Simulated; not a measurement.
# Cd4P6Br2, r2SCAN: a self-consistent calculation at fixed positions

Program: an electronic-structure code (development build), plane waves with its own PAW datasets. The cell is a known structure type with other elements put in, then strained and with its atoms displaced. It was generated, and needn't be a real material.

## Input

Lengths are in Å, energies in eV and positions fractional. Keys for the starting density, mixing and convergence are left out.

```yaml
crystal:
  lattice:
    - [3.828905, 4.496718, -0.014859]
    - [3.931145, -4.587007, 0.384843]
    - [0.871907, 0.303143, -7.164731]
  atoms:
    - { symbol: Cd, position: [0.136085, 0.830825, 0.997683] }
    - { symbol: Cd, position: [0.848567, 0.1303, 0.505163] }
    - { symbol: Cd, position: [0.637012, 0.333215, 0.920159] }
    - { symbol: Cd, position: [0.380682, 0.635041, 0.442232] }
    - { symbol: P, position: [0.179446, 0.12496, 0.674395] }
    - { symbol: P, position: [0.10881, 0.200297, 0.177275] }
    - { symbol: P, position: [0.017882, 0.455703, 0.942719] }
    - { symbol: P, position: [0.448574, 0.020414, 0.466027] }
    - { symbol: P, position: [0.416132, 0.347009, 0.24199] }
    - { symbol: P, position: [0.350609, 0.419899, 0.732969] }
    - { symbol: Br, position: [0.618762, 0.860162, 0.941002] }
    - { symbol: Br, position: [0.850023, 0.601397, 0.439242] }
kpoints:
  mp_grid: { grid: [3, 3, 3], shift: [0.5, 0.5, 0.5] }
magnetization:
  spin_polarized: false
scf:
  occupations: { method: gaussian, width: 0.2574 }
  lower_state_search: "off"
hamiltonian:
  pseudopotentials: { kind: paw }
  xc: r2scan
basis:
  ecutwfc: 500
```

## Result

- Free energy: -43214.6187 eV per cell, -3601.2182 eV per atom (its zero depends on the PAW datasets)
- Energy extrapolated to zero smearing: -43214.6159 eV per cell
- Valence electrons: 124
- k-points at the start of the run: 14
- Spin: not polarised

Electrons near each atom are the smooth valence density's integral over a sphere (radii in Å: Cd 1.40, P 1.39, Br 1.40). The spheres may overlap, only waves up to 11 Å⁻¹ are summed, and the values aren't ionic charges.

| Atom | Electrons |
|---|---|
| Cd 1 | 18.82 |
| Cd 2 | 18.87 |
| Cd 3 | 19.00 |
| Cd 4 | 19.11 |
| P 5 | 5.06 |
| P 6 | 4.81 |
| P 7 | 4.76 |
| P 8 | 4.73 |
| P 9 | 4.98 |
| P 10 | 5.04 |
| Br 11 | 6.12 |
| Br 12 | 6.13 |

Long-wave Fourier components of the smooth valence density, as its integral over the cell times exp(-iG·r), in electrons:

| h k l | d, Å | Re | Im |
|---|---|---|---|
| 0 0 1 | 7.178 | -1.52 | 3.61 |
| 0 1 0 | 5.979 | -2.29 | -4.74 |
| 1 0 0 | 5.797 | -4.16 | -1.68 |
| 1 0 1 | 4.778 | -4.71 | -4.86 |
| 0 1 1 | 4.597 | 9.43 | 3.88 |
| 0 1 -1 | 4.591 | -9.69 | 1.03 |
| 1 -1 0 | 4.528 | -8.75 | 2.04 |
| 1 0 -1 | 4.283 | 11.7 | -2.54 |
| 1 -1 1 | 3.988 | 2.03 | -49.3 |
| 1 1 0 | 3.873 | 46.4 | 4.09 |
| 1 -1 -1 | 3.689 | -14.6 | -43.2 |
| 0 0 2 | 3.589 | 50.8 | 25.0 |
| 1 1 1 | 3.521 | -3.38 | 7.70 |
| 1 1 -1 | 3.306 | 0.79 | 3.08 |

This state isn't known to be the ground state.
